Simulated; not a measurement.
# PSc, r2SCAN: a self-consistent calculation at fixed positions

Program: an electronic-structure code (development build), plane waves with its own PAW datasets. The cell is a known structure type with other elements put in, then strained and with its atoms displaced. It was generated, and needn't be a real material.

## Input

Lengths are in Å, energies in eV and positions fractional. Keys for the starting density, mixing and convergence are left out.

```yaml
crystal:
  lattice:
    - [-0.078965, 2.785729, 2.765404]
    - [2.646633, 0.067717, 2.618722]
    - [2.667153, 2.659567, 0.047197]
  atoms:
    - { symbol: P, position: [0.522615, 0.54575, 0.480526] }
    - { symbol: Sc, position: [0.014233, 0.969511, 0.98744] }
kpoints:
  mp_grid: { grid: [6, 6, 6], shift: [0.5, 0.5, 0.0] }
magnetization:
  spin_polarized: false
scf:
  occupations: { method: fermi_dirac }
  lower_state_search: "off"
hamiltonian:
  pseudopotentials: { kind: paw }
  xc: r2scan
basis:
  ecutwfc: 500
```

## Result

- Free energy: -2902.8844 eV per cell, -1451.4422 eV per atom (its zero depends on the PAW datasets)
- Energy extrapolated to zero smearing: -2902.8823 eV per cell
- Valence electrons: 16
- k-points at the start of the run: 108
- Spin: not polarised

Electrons near each atom are the smooth valence density's integral over a sphere (radii in Å: P 1.39, Sc 1.40). The spheres may overlap, only waves up to 11 Å⁻¹ are summed, and the values aren't ionic charges.

| Atom | Electrons |
|---|---|
| P 1 | 4.72 |
| Sc 2 | 9.57 |

Long-wave Fourier components of the smooth valence density, as the integral over the cell of the density times exp(-iG·r), in electrons:

| h k l | d, Å | Re | Im |
|---|---|---|---|
| 1 0 0 | 3.235 | 4.48 | -0.28 |
| 1 1 1 | 3.112 | 4.45 | 1.82 |
| 0 0 1 | 3.038 | 4.43 | 0.27 |
| 0 1 0 | 3.007 | 4.40 | 1.77 |
| 0 1 1 | 2.695 | 6.87 | 1.27 |
| 1 0 1 | 2.683 | 7.08 | -0.09 |
| 1 1 0 | 2.662 | 6.80 | -0.01 |
| 2 1 1 | 1.961 | 4.11 | 0.25 |
| 1 0 -1 | 1.929 | 3.93 | -0.69 |
| 1 -1 0 | 1.920 | 3.85 | -1.03 |
| 1 1 2 | 1.883 | 3.73 | 0.92 |
| 1 2 1 | 1.861 | 3.49 | 1.25 |
| 0 1 -1 | 1.825 | 3.58 | 0.36 |
| 2 0 1 | 1.665 | 3.16 | -0.33 |

This state isn't known to be the ground state.
